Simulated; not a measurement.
# ReBr6RbK, PBE: a self-consistent calculation at fixed positions

Program: an electronic-structure code (development build), plane waves with its own PAW datasets. The cell is a crystal's, with a point defect. It was generated, and needn't be a real material.

## Input

Lengths are in Å, energies in eV and positions fractional. Keys for the starting density, mixing and convergence are left out.

```yaml
crystal:
  lattice:
    - [0.020638, 5.33194, 5.324926]
    - [5.319697, -0.000148, 5.345712]
    - [5.290894, 5.323923, 0.028655]
  atoms:
    - { symbol: Re, position: [0.004957, 0.966345, 0.027511] }
    - { symbol: Br, position: [0.766206, 0.24793, 0.234539] }
    - { symbol: Br, position: [0.230864, 0.769791, 0.204321] }
    - { symbol: Br, position: [0.254391, 0.730796, 0.747378] }
    - { symbol: Br, position: [0.77967, 0.249743, 0.757462] }
    - { symbol: Br, position: [0.245692, 0.215317, 0.741182] }
    - { symbol: Br, position: [0.801293, 0.784495, 0.198663] }
    - { symbol: Rb, position: [0.213416, 0.280822, 0.223622] }
    - { symbol: K, position: [0.763995, 0.716634, 0.760003] }
kpoints:
  mp_grid: { grid: [3, 3, 3], shift: [0.0, 0.0, 0.5] }
magnetization:
  spin_polarized: false
scf:
  occupations: { method: fermi_dirac }
  lower_state_search: "off"
hamiltonian:
  pseudopotentials: { kind: paw }
  xc: pbe
basis:
  ecutwfc: 420
```

## Result

- Free energy: -32377.7264 eV per cell, -3597.5252 eV per atom (its zero depends on the PAW datasets)
- Energy extrapolated to zero smearing: -32377.5598 eV per cell
- Valence electrons: 75
- k-points at the start of the run: 14
- Spin: not polarised

Electrons near each atom are the smooth valence density's integral over a sphere (radii in Å: Re 1.40, Br 1.40, Rb 1.40, K 1.40). The spheres may overlap, only waves up to 11 Å⁻¹ are summed, and the values aren't ionic charges.

| Atom | Electrons |
|---|---|
| Re 1 | 14.14 |
| Br 2 | 6.08 |
| Br 3 | 6.44 |
| Br 4 | 6.05 |
| Br 5 | 6.09 |
| Br 6 | 6.10 |
| Br 7 | 6.63 |
| Rb 8 | 7.44 |
| K 9 | 7.78 |

Long-wave Fourier components of the smooth valence density, as its integral over the cell times exp(-iG·r), in electrons:

| h k l | d, Å | Re | Im |
|---|---|---|---|
| 0 1 0 | 6.156 | 12.0 | 2.57 |
| 1 1 1 | 6.156 | 16.9 | -0.18 |
| 1 0 0 | 6.124 | 19.1 | -0.36 |
| 0 0 1 | 6.112 | 17.9 | -0.90 |
| 1 0 1 | 5.328 | 9.89 | -4.49 |
| 1 1 0 | 5.321 | 9.70 | 1.51 |
| 0 1 1 | 5.295 | 8.58 | 0.89 |
| 1 2 1 | 3.771 | 13.5 | 2.21 |
| 2 1 1 | 3.768 | 14.1 | 2.60 |
| 0 1 -1 | 3.762 | 12.7 | 6.43 |
| 1 -1 0 | 3.759 | 12.2 | -2.33 |
| 1 1 2 | 3.753 | 13.2 | 0.02 |
| 1 0 -1 | 3.736 | 13.7 | 3.90 |
| 2 2 1 | 3.217 | 6.10 | 2.78 |

This state isn't known to be the ground state.
